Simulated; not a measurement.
# Al2OsLi, HSE06: a self-consistent calculation at fixed positions

Program: an electronic-structure code (development build), plane waves with its own PAW datasets. The cell is a known structure type with other elements put in, then strained and with its atoms displaced. It was generated, and needn't be a real material.

## Input

Lengths are in Å, energies in eV and positions fractional. Keys for the starting density, mixing and convergence are left out.

```yaml
crystal:
  lattice:
    - [0.031356, 2.995955, 2.899406]
    - [2.986477, -0.030421, 2.961183]
    - [3.031319, 3.102574, -0.075263]
  atoms:
    - { symbol: Al, position: [0.217597, 0.34791, 0.258111] }
    - { symbol: Al, position: [0.810327, 0.662198, 0.864305] }
    - { symbol: Os, position: [0.057678, 0.004655, 0.912098] }
    - { symbol: Li, position: [0.500841, 0.425541, 0.549669] }
kpoints:
  mp_grid: { grid: [4, 3, 3], shift: [0, 0, 0] }
magnetization:
  spin_polarized: false
scf:
  occupations: { method: fermi_dirac }
hamiltonian:
  pseudopotentials: { kind: paw }
  xc: hse06
basis:
  ecutwfc: 420
```

## Result

The hybrid ran on the mesh above. Its free energy and density were then corrected to a 5×5×5 mesh, by adding the change that a PBE run showed between the two meshes.

- Free energy: -12665.8235 eV per cell, -3166.4559 eV per atom (its zero depends on the PAW datasets)
- Valence electrons: 25
- k-points at the start of the run: 19
- Spin: not polarised

Electrons near each atom are the smooth valence density's integral over a sphere (radii in Å: Al 1.40, Os 1.40, Li 1.40). The spheres may overlap, only waves up to 11 Å⁻¹ are summed, and the values aren't ionic charges.

| Atom | Electrons |
|---|---|
| Al 1 | 2.66 |
| Al 2 | 2.82 |
| Os 3 | 15.31 |
| Li 4 | 3.41 |

Long-wave Fourier components of the smooth valence density, as its integral over the cell times exp(-iG·r), in electrons:

| h k l | d, Å | Re | Im |
|---|---|---|---|
| 0 0 1 | 3.559 | 7.67 | 6.13 |
| 0 1 0 | 3.490 | 7.77 | -1.22 |
| 1 1 1 | 3.443 | 8.22 | 1.47 |
| 1 0 0 | 3.397 | 8.10 | -3.71 |
| 1 0 1 | 3.061 | 10.3 | 1.67 |
| 0 1 1 | 2.993 | 8.86 | 5.37 |
| 1 1 0 | 2.966 | 9.10 | -2.48 |
| 0 1 -1 | 2.180 | 5.79 | -2.06 |
| 1 1 2 | 2.167 | 5.82 | 3.57 |
| 1 -1 0 | 2.114 | 6.46 | -2.47 |
| 1 0 -1 | 2.110 | 4.76 | -3.95 |
| 1 2 1 | 2.103 | 6.41 | 1.65 |
| 2 1 1 | 2.083 | 6.61 | -0.75 |
| 1 0 2 | 1.874 | 2.25 | 3.64 |

This state isn't known to be the ground state.
